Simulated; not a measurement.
# B2Er, PBE +U: a self-consistent calculation at fixed positions

Program: an electronic-structure code (development build), plane waves with its own PAW datasets. The cell is a slab in vacuum. It was generated, and needn't be a real material.

## Input

Lengths are in Å, energies in eV and positions fractional. Keys for the starting density, mixing and convergence are left out.

```yaml
crystal:
  lattice:
    - [3.233945, 0.0, 0.0]
    - [1.657041, -2.818757, 0.0]
    - [0.0, 0.0, 18.99122418]
  atoms:
    - { symbol: B, position: [0.334257, 0.353257, 0.44757515] }
    - { symbol: B, position: [0.701289, 0.665421, 0.45192952] }
    - { symbol: Er, position: [0.02703, 0.970122, 0.55242485], spin: 3.0 }
kpoints:
  mp_grid: { grid: [6, 6, 1], shift: [0.5, 0.0, 0.0] }
magnetization:
  spin_polarized: true
scf:
  occupations: { method: gaussian, width: 0.0124 }
hamiltonian:
  pseudopotentials: { kind: paw }
  xc: pbe
  hubbard:
    projectors: all-electron-ortho-atomic
    sites: [{ species: Er, l: f, u_eff: 5.33 }]
efield:
  axis: 3
  dipole_correction: true
basis:
  ecutwfc: 420
```

## Result

- Free energy: -12396.6586 eV per cell, -4132.2195 eV per atom (its zero depends on the PAW datasets)
- Energy extrapolated to zero smearing: -12396.6586 eV per cell
- Valence electrons: 28
- k-points at the start of the run: 18
- Spin: collinear
- Total spin moment of the cell: about 3.0 μB

Electrons near each atom are the smooth valence density's integral over a sphere (radii in Å: B 1.15, Er 1.40). The spheres may overlap, only waves up to 11 Å⁻¹ are summed, and the values aren't ionic charges. The spin moments are the program's own, from other spheres that don't overlap.

| Atom | Electrons | Spin moment, μB |
|---|---|---|
| B 1 | 2.78 | -0.02 |
| B 2 | 2.84 | 0.00 |
| Er 3 | 19.99 | 2.98 |

Eigenvalues of the Hubbard occupation matrices (spin up; spin down):

- Er 3 4f: 1.00 1.00 1.00 1.00 1.00 1.00 1.00; 0.01 0.02 0.04 1.00 1.00 1.00 1.00

Long-wave Fourier components of the smooth valence density, as its integral over the cell times exp(-iG·r), in electrons:

| h k l | d, Å | Re | Im |
|---|---|---|---|
| 0 0 1 | 18.991 | -26.1 | 5.15 |
| 0 0 2 | 9.496 | 20.9 | -9.41 |
| 0 0 3 | 6.330 | -13.8 | 12.2 |
| 0 0 4 | 4.748 | 6.00 | -13.3 |
| 0 0 5 | 3.798 | 1.08 | 12.8 |
| 0 0 6 | 3.165 | -6.65 | -10.9 |
| 1 1 0 | 2.822 | 12.4 | 0.43 |
| 0 1 0 | 2.819 | 12.1 | 2.68 |
| 1 1 1 | 2.792 | -11.7 | 4.35 |
| 1 1 -1 | 2.792 | -11.7 | -5.14 |
| 0 1 1 | 2.788 | -12.2 | 2.16 |
| 0 1 -1 | 2.788 | -10.6 | -7.21 |
| 1 0 0 | 2.788 | 12.5 | -2.16 |
| 1 0 1 | 2.758 | -11.0 | 6.54 |

This state isn't known to be the ground state. An open f shell has many self-consistent states, and a run often ends in a higher one.
